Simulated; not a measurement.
# Rh2Ni4P4O16, r2SCAN: a self-consistent calculation at fixed positions

Program: an electronic-structure code (development build), plane waves with its own PAW datasets. The cell is a slab in vacuum. It was generated, and needn't be a real material.

## Input

Lengths are in Å, energies in eV and positions fractional. Keys for the starting density, mixing and convergence are left out.

```yaml
crystal:
  lattice:
    - [4.662827, 0.0, 0.0]
    - [2.506775, -3.848746, 0.0]
    - [0.0, 0.0, 30.43262237]
  atoms:
    - { symbol: Rh, position: [0.372827, 0.336693, 0.36181907] }
    - { symbol: Rh, position: [0.060636, 0.977133, 0.59868867] }
    - { symbol: Ni, position: [0.042907, 0.994005, 0.47897857] }
    - { symbol: Ni, position: [0.729966, 0.624723, 0.71861857] }
    - { symbol: Ni, position: [0.374558, 0.340847, 0.4827457] }
    - { symbol: Ni, position: [0.057827, 0.970895, 0.72069446] }
    - { symbol: P, position: [0.026918, 0.022552, 0.29614085] }
    - { symbol: P, position: [0.719756, 0.65298, 0.53363016] }
    - { symbol: P, position: [0.700082, 0.676285, 0.42893744] }
    - { symbol: P, position: [0.391725, 0.306292, 0.66643897] }
    - { symbol: O, position: [0.034868, 0.014858, 0.34292085] }
    - { symbol: O, position: [0.726207, 0.650703, 0.57968818] }
    - { symbol: O, position: [0.693965, 0.678627, 0.38269778] }
    - { symbol: O, position: [0.396435, 0.307963, 0.62188292] }
    - { symbol: O, position: [0.343226, 0.037273, 0.2804717] }
    - { symbol: O, position: [0.019908, 0.675323, 0.51778472] }
    - { symbol: O, position: [0.054294, 0.707734, 0.28030227] }
    - { symbol: O, position: [0.735366, 0.347084, 0.51779388] }
    - { symbol: O, position: [0.710703, 0.331835, 0.27930554] }
    - { symbol: O, position: [0.403003, 0.961575, 0.51844412] }
    - { symbol: O, position: [0.395656, 0.672936, 0.44525454] }
    - { symbol: O, position: [0.093297, 0.28773, 0.68126249] }
    - { symbol: O, position: [0.697693, 0.974478, 0.44186901] }
    - { symbol: O, position: [0.397102, 0.616172, 0.6819944] }
    - { symbol: O, position: [0.023594, 0.364842, 0.4443036] }
    - { symbol: O, position: [0.703655, 0.993564, 0.68231036] }
kpoints:
  mp_grid: { grid: [5, 5, 1], shift: [0.0, 0.0, 0.0] }
magnetization:
  spin_polarized: false
scf:
  occupations: { method: fermi_dirac }
  lower_state_search: "off"
hamiltonian:
  pseudopotentials: { kind: paw }
  xc: r2scan
efield:
  axis: 3
  dipole_correction: true
basis:
  ecutwfc: 500
```

## Result

- Free energy: -48324.0333 eV per cell, -1858.6167 eV per atom (its zero depends on the PAW datasets)
- Energy extrapolated to zero smearing: -48323.5365 eV per cell
- Valence electrons: 222
- k-points at the start of the run: 13
- Spin: not polarised

Electrons near each atom are the smooth valence density's integral over a sphere (radii in Å: Rh 1.40, Ni 1.38, P 1.39, O 0.95). The spheres may overlap, only waves up to 11 Å⁻¹ are summed, and the values aren't ionic charges.

| Atom | Electrons |
|---|---|
| Rh 1 | 15.39 |
| Rh 2 | 15.49 |
| Ni 3 | 18.71 |
| Ni 4 | 17.80 |
| Ni 5 | 18.48 |
| Ni 6 | 17.73 |
| P 7 | 10.94 |
| P 8 | 11.63 |
| P 9 | 11.78 |
| P 10 | 11.64 |
| O 11 | 5.92 |
| O 12 | 6.00 |
| O 13 | 5.99 |
| O 14 | 6.08 |
| O 15 | 5.60 |
| O 16 | 6.02 |
| O 17 | 5.78 |
| O 18 | 6.10 |
| O 19 | 5.77 |
| O 20 | 6.07 |
| O 21 | 6.06 |
| O 22 | 6.00 |
| O 23 | 6.12 |
| O 24 | 6.00 |
| O 25 | 6.05 |
| O 26 | 6.05 |

Long-wave Fourier components of the smooth valence density, as its integral over the cell times exp(-iG·r), in electrons:

| h k l | d, Å | Re | Im |
|---|---|---|---|
| 0 0 1 | 30.433 | -143 | 18.8 |
| 0 0 2 | 15.216 | 9.40 | -2.88 |
| 0 0 3 | 10.144 | 22.0 | -28.1 |
| 0 0 4 | 7.608 | 39.6 | 31.3 |
| 0 0 5 | 6.087 | -64.9 | -6.60 |
| 0 0 6 | 5.072 | 15.7 | -4.21 |
| 0 0 7 | 4.348 | 18.9 | -19.4 |
| 1 1 0 | 4.068 | 19.4 | -1.29 |
| 1 1 1 | 4.032 | 6.57 | -0.85 |
| 1 1 -1 | 4.032 | -28.3 | -11.6 |
| 1 1 2 | 3.930 | -13.4 | 6.61 |
| 1 1 -2 | 3.930 | 10.5 | 20.5 |
| 1 0 0 | 3.907 | 15.7 | -9.74 |
| 1 0 1 | 3.875 | -17.2 | 24.9 |

This state isn't known to be the ground state.
